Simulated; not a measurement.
# Cl3Ag3, PBE: a self-consistent calculation at fixed positions

Program: an electronic-structure code (development build), plane waves with its own PAW datasets. The cell is a slab in vacuum. It was generated, and needn't be a real material.

## Input

Lengths are in Å, energies in eV and positions fractional. Keys for the starting density, mixing and convergence are left out.

```yaml
crystal:
  lattice:
    - [3.795467, 0.0, 0.0]
    - [1.860822, 3.261102, 0.0]
    - [0.0, 0.0, 19.926409]
  atoms:
    - { symbol: Cl, position: [0.731796, 0.823425, 0.121221] }
    - { symbol: Cl, position: [0.037259, 0.069711, 0.280563] }
    - { symbol: Cl, position: [0.494556, 0.2748, 0.441931] }
    - { symbol: Ag, position: [0.97803, 0.045703, 0.028402] }
    - { symbol: Ag, position: [0.37641, 0.370726, 0.195175] }
    - { symbol: Ag, position: [0.712045, 0.747403, 0.358869] }
kpoints:
  mp_grid: { grid: [6, 6, 1], shift: [0.5, 0.5, 0.0] }
magnetization:
  spin_polarized: false
scf:
  occupations: { method: gaussian, width: 0.0697 }
  lower_state_search: "off"
hamiltonian:
  pseudopotentials: { kind: paw }
  xc: pbe
basis:
  ecutwfc: 420
```

## Result

- Free energy: -26010.6178 eV per cell, -4335.1030 eV per atom (its zero depends on the PAW datasets)
- Energy extrapolated to zero smearing: -26010.6094 eV per cell
- Valence electrons: 78
- k-points at the start of the run: 18
- Spin: not polarised

Electrons near each atom are the smooth valence density's integral over a sphere (radii in Å: Cl 1.28, Ag 1.40). The spheres may overlap, only waves up to 11 Å⁻¹ are summed, and the values aren't ionic charges.

| Atom | Electrons |
|---|---|
| Cl 1 | 6.31 |
| Cl 2 | 6.23 |
| Cl 3 | 6.13 |
| Ag 4 | 17.85 |
| Ag 5 | 18.00 |
| Ag 6 | 17.93 |

Long-wave Fourier components of the smooth valence density, as its integral over the cell times exp(-iG·r), in electrons:

| h k l | d, Å | Re | Im |
|---|---|---|---|
| 0 0 1 | 19.926 | 10.1 | -49.6 |
| 0 0 2 | 9.963 | -1.49 | 0.15 |
| 0 0 3 | 6.642 | 11.8 | -12.9 |
| 0 0 4 | 4.982 | -0.42 | 0.02 |
| 0 0 5 | 3.985 | 21.7 | 0.54 |
| 0 0 6 | 3.321 | 16.1 | -24.1 |
| 1 0 0 | 3.296 | 0.01 | 8.34 |
| 1 1 0 | 3.264 | -0.09 | 10.8 |
| 0 1 0 | 3.261 | 8.08 | -2.19 |
| 1 0 1 | 3.252 | 17.6 | 0.60 |
| 1 0 -1 | 3.252 | 11.0 | -13.5 |
| 1 1 1 | 3.221 | 26.8 | 9.72 |
| 1 1 -1 | 3.221 | 7.83 | -4.66 |
| 0 1 1 | 3.218 | 10.6 | -6.85 |

This state isn't known to be the ground state.
